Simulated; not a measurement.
# Hg2Pr2Cs2Se6, PBE: a self-consistent calculation at fixed positions

Program: an electronic-structure code (development build), plane waves with its own PAW datasets. The cell matches entry 4313798 of the Crystallography Open Database, at 1.020 times its volume per atom.

## Input

Lengths are in Å, energies in eV and positions fractional. Keys for the starting density, mixing and convergence are left out.

```yaml
crystal:
  lattice:
    - [4.368099, 0.0, 0.0]
    - [2.184049, -7.92371, 0.0]
    - [0.0, 0.0, -11.32055]
  atoms:
    - { symbol: Hg, position: [0.45597, 0.08806, 0.75] }
    - { symbol: Hg, position: [0.54403, 0.91194, 0.25] }
    - { symbol: Pr, position: [0.0, 0.0, 0.0] }
    - { symbol: Pr, position: [0.0, 0.0, 0.5] }
    - { symbol: Cs, position: [0.74318, 0.51364, 0.75] }
    - { symbol: Cs, position: [0.25682, 0.48636, 0.25] }
    - { symbol: Se, position: [0.37525, 0.2495, 0.95087] }
    - { symbol: Se, position: [0.62475, 0.7505, 0.45087] }
    - { symbol: Se, position: [0.62475, 0.7505, 0.04913] }
    - { symbol: Se, position: [0.37525, 0.2495, 0.54913] }
    - { symbol: Se, position: [0.0619, 0.8762, 0.75] }
    - { symbol: Se, position: [0.9381, 0.1238, 0.25] }
kpoints:
  mp_grid: { grid: [4, 3, 2], shift: [0.5, 0.0, 0.5] }
magnetization:
  spin_polarized: false
scf:
  occupations: { method: fermi_dirac }
  lower_state_search: "off"
hamiltonian:
  pseudopotentials: { kind: paw }
  xc: pbe
basis:
  ecutwfc: 420
```

## Result

- Free energy: -85665.7401 eV per cell, -7138.8117 eV per atom (its zero depends on the PAW datasets)
- Energy extrapolated to zero smearing: -85665.2051 eV per cell
- Valence electrons: 180
- k-points at the start of the run: 6
- Spin: not polarised

Electrons near each atom are the smooth valence density's integral over a sphere (radii in Å: Hg 1.40, Pr 1.40, Cs 1.40, Se 1.40). The spheres may overlap, only waves up to 11 Å⁻¹ are summed, and the values aren't ionic charges.

| Atom | Electrons |
|---|---|
| Hg 1 | 18.62 |
| Hg 2 | 18.62 |
| Pr 3 | 10.36 |
| Pr 4 | 10.36 |
| Cs 5 | 6.69 |
| Cs 6 | 6.69 |
| Se 7 | 15.03 |
| Se 8 | 15.03 |
| Se 9 | 15.03 |
| Se 10 | 15.03 |
| Se 11 | 15.05 |
| Se 12 | 15.05 |

Long-wave Fourier components of the smooth valence density, as its integral over the cell times exp(-iG·r), in electrons:

| h k l | d, Å | Re | Im |
|---|---|---|---|
| 0 1 0 | 7.924 | 60.7 | 0.00 |
| 0 1 1 | 6.492 | 14.9 | 0.00 |
| 0 1 -1 | 6.492 | -14.9 | 0.00 |
| 0 0 2 | 5.660 | -9.31 | 0.00 |
| 0 1 2 | 4.606 | -18.3 | 0.00 |
| 0 1 -2 | 4.606 | -18.3 | 0.00 |
| 1 0 0 | 4.211 | -26.9 | 0.00 |
| 1 1 0 | 4.211 | -26.9 | 0.00 |
| 0 2 0 | 3.962 | -12.6 | 0.00 |
| 1 0 1 | 3.947 | 19.5 | 0.00 |
| 1 0 -1 | 3.947 | -19.5 | 0.00 |
| 1 1 1 | 3.947 | -19.5 | 0.00 |
| 1 1 -1 | 3.947 | 19.5 | 0.00 |
| 0 2 1 | 3.740 | 2.72 | 0.00 |

This state isn't known to be the ground state.
